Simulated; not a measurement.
# Al2Cu3O4Cl2, r2SCAN: a self-consistent calculation at fixed positions

Program: an electronic-structure code (development build), plane waves with its own PAW datasets. The cell is a known structure type with other elements put in, at an estimated volume. It was generated, and needn't be a real material.

## Input

Lengths are in Å, energies in eV and positions fractional. Keys for the starting density, mixing and convergence are left out.

```yaml
crystal:
  lattice:
    - [0.0, 5.105931, 0.0]
    - [5.105931, 0.0, 0.0]
    - [2.552965, 2.552965, -6.389586]
  atoms:
    - { symbol: Al, position: [0.36, 0.36, 0.28] }
    - { symbol: Al, position: [0.64, 0.64, 0.72] }
    - { symbol: Cu, position: [0.5, 0.0, 0.0] }
    - { symbol: Cu, position: [0.0, 0.5, 0.0] }
    - { symbol: Cu, position: [0.0, 0.0, 0.0] }
    - { symbol: O, position: [0.25, 0.25, 0.0] }
    - { symbol: O, position: [0.25, 0.75, 0.0] }
    - { symbol: O, position: [0.75, 0.75, 0.0] }
    - { symbol: O, position: [0.75, 0.25, 0.0] }
    - { symbol: Cl, position: [0.75, 0.25, 0.5] }
    - { symbol: Cl, position: [0.25, 0.75, 0.5] }
kpoints:
  mp_grid: { grid: [4, 4, 3], shift: [0.5, 0.5, 0.0] }
magnetization:
  spin_polarized: false
scf:
  occupations: { method: fermi_dirac }
  lower_state_search: "off"
hamiltonian:
  pseudopotentials: { kind: paw }
  xc: r2scan
basis:
  ecutwfc: 500
```

## Result

- Free energy: -25411.3205 eV per cell, -2310.1200 eV per atom (its zero depends on the PAW datasets)
- Energy extrapolated to zero smearing: -25411.2459 eV per cell
- Valence electrons: 101
- k-points at the start of the run: 16
- Spin: not polarised

Electrons near each atom are the smooth valence density's integral over a sphere (radii in Å: Al 1.40, Cu 1.40, O 0.95, Cl 1.28). The spheres may overlap, only waves up to 11 Å⁻¹ are summed, and the values aren't ionic charges.

| Atom | Electrons |
|---|---|
| Al 1 | 1.50 |
| Al 2 | 1.50 |
| Cu 3 | 20.23 |
| Cu 4 | 20.23 |
| Cu 5 | 20.25 |
| O 6 | 5.80 |
| O 7 | 5.80 |
| O 8 | 5.80 |
| O 9 | 5.80 |
| Cl 10 | 6.16 |
| Cl 11 | 6.16 |

Long-wave Fourier components of the smooth valence density, as its integral over the cell times exp(-iG·r), in electrons:

| h k l | d, Å | Re | Im |
|---|---|---|---|
| 0 0 1 | 6.390 | 62.8 | 0.00 |
| 0 1 1 | 4.742 | 15.0 | 0.00 |
| 1 0 1 | 4.742 | 15.0 | 0.00 |
| 0 1 0 | 4.742 | 15.0 | 0.00 |
| 1 0 0 | 4.742 | 15.0 | 0.00 |
| 1 -1 0 | 3.610 | -22.8 | 0.00 |
| 1 1 1 | 3.610 | -22.8 | 0.00 |
| 1 0 -1 | 3.271 | 15.9 | 0.00 |
| 0 1 2 | 3.271 | 15.9 | 0.00 |
| 0 1 -1 | 3.271 | 15.9 | 0.00 |
| 1 0 2 | 3.271 | 15.9 | 0.00 |
| 0 0 2 | 3.195 | 69.8 | 0.00 |
| 1 -1 -1 | 3.143 | -7.54 | 0.00 |
| 1 -1 1 | 3.143 | -7.54 | 0.00 |

This state isn't known to be the ground state.
